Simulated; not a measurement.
# Rb3Au3AsSb, PBE: a self-consistent calculation at fixed positions

Program: an electronic-structure code (development build), plane waves with its own PAW datasets. The cell is a crystal's, with a point defect. It was generated, and needn't be a real material.

## Input

Lengths are in Å, energies in eV and positions fractional. Keys for the starting density, mixing and convergence are left out.

```yaml
crystal:
  lattice:
    - [3.190124, 5.525861, 0.000176]
    - [-3.190639, 5.526158, 0.000126]
    - [-3.190411, 1.842344, 7.160041]
  atoms:
    - { symbol: Rb, position: [0.506151, 0.011081, 0.50336] }
    - { symbol: Rb, position: [0.083913, 0.833652, 0.244021] }
    - { symbol: Rb, position: [0.920201, 0.152447, 0.75306] }
    - { symbol: Au, position: [0.501233, 0.497373, 0.003241] }
    - { symbol: Au, position: [0.000733, 0.492509, 0.991178] }
    - { symbol: Au, position: [0.535375, 0.971888, 0.008749] }
    - { symbol: As, position: [0.259879, 0.487451, 0.762085] }
    - { symbol: Sb, position: [0.792105, 0.467476, 0.284012] }
kpoints:
  mp_grid: { grid: [4, 4, 3], shift: [0.0, 0.0, 0.5] }
magnetization:
  spin_polarized: false
scf:
  occupations: { method: fermi_dirac }
  lower_state_search: "off"
hamiltonian:
  pseudopotentials: { kind: paw }
  xc: pbe
basis:
  ecutwfc: 420
```

## Result

- Free energy: -60594.2223 eV per cell, -7574.2778 eV per atom (its zero depends on the PAW datasets)
- Energy extrapolated to zero smearing: -60594.2218 eV per cell
- Valence electrons: 114
- k-points at the start of the run: 26
- Spin: not polarised

Electrons near each atom are the smooth valence density's integral over a sphere (radii in Å: Rb 1.40, Au 1.40, As 1.40, Sb 1.40). The spheres may overlap, only waves up to 11 Å⁻¹ are summed, and the values aren't ionic charges.

| Atom | Electrons |
|---|---|
| Rb 1 | 7.44 |
| Rb 2 | 7.48 |
| Rb 3 | 7.48 |
| Au 4 | 17.81 |
| Au 5 | 17.86 |
| Au 6 | 17.82 |
| As 7 | 14.12 |
| Sb 8 | 13.23 |

Long-wave Fourier components of the smooth valence density, as its integral over the cell times exp(-iG·r), in electrons:

| h k l | d, Å | Re | Im |
|---|---|---|---|
| 0 0 1 | 7.160 | 43.2 | 0.44 |
| 0 1 1 | 5.352 | -11.2 | 0.98 |
| 1 1 0 | 5.352 | -11.9 | 1.90 |
| 1 0 0 | 5.351 | -8.33 | 2.72 |
| 1 1 1 | 4.914 | -27.3 | 3.32 |
| 0 1 0 | 4.914 | -27.3 | -1.84 |
| 1 0 -1 | 4.913 | -27.4 | 1.66 |
| 0 1 2 | 3.851 | 8.11 | -5.08 |
| 1 0 1 | 3.851 | 7.73 | -1.84 |
| 1 1 -1 | 3.851 | 8.59 | 2.61 |
| 0 0 2 | 3.580 | 14.6 | 5.02 |
| 1 1 2 | 3.392 | -22.2 | -2.20 |
| 0 1 -1 | 3.392 | -23.5 | 4.39 |
| 1 0 -2 | 3.392 | -24.9 | 0.92 |

This state isn't known to be the ground state.
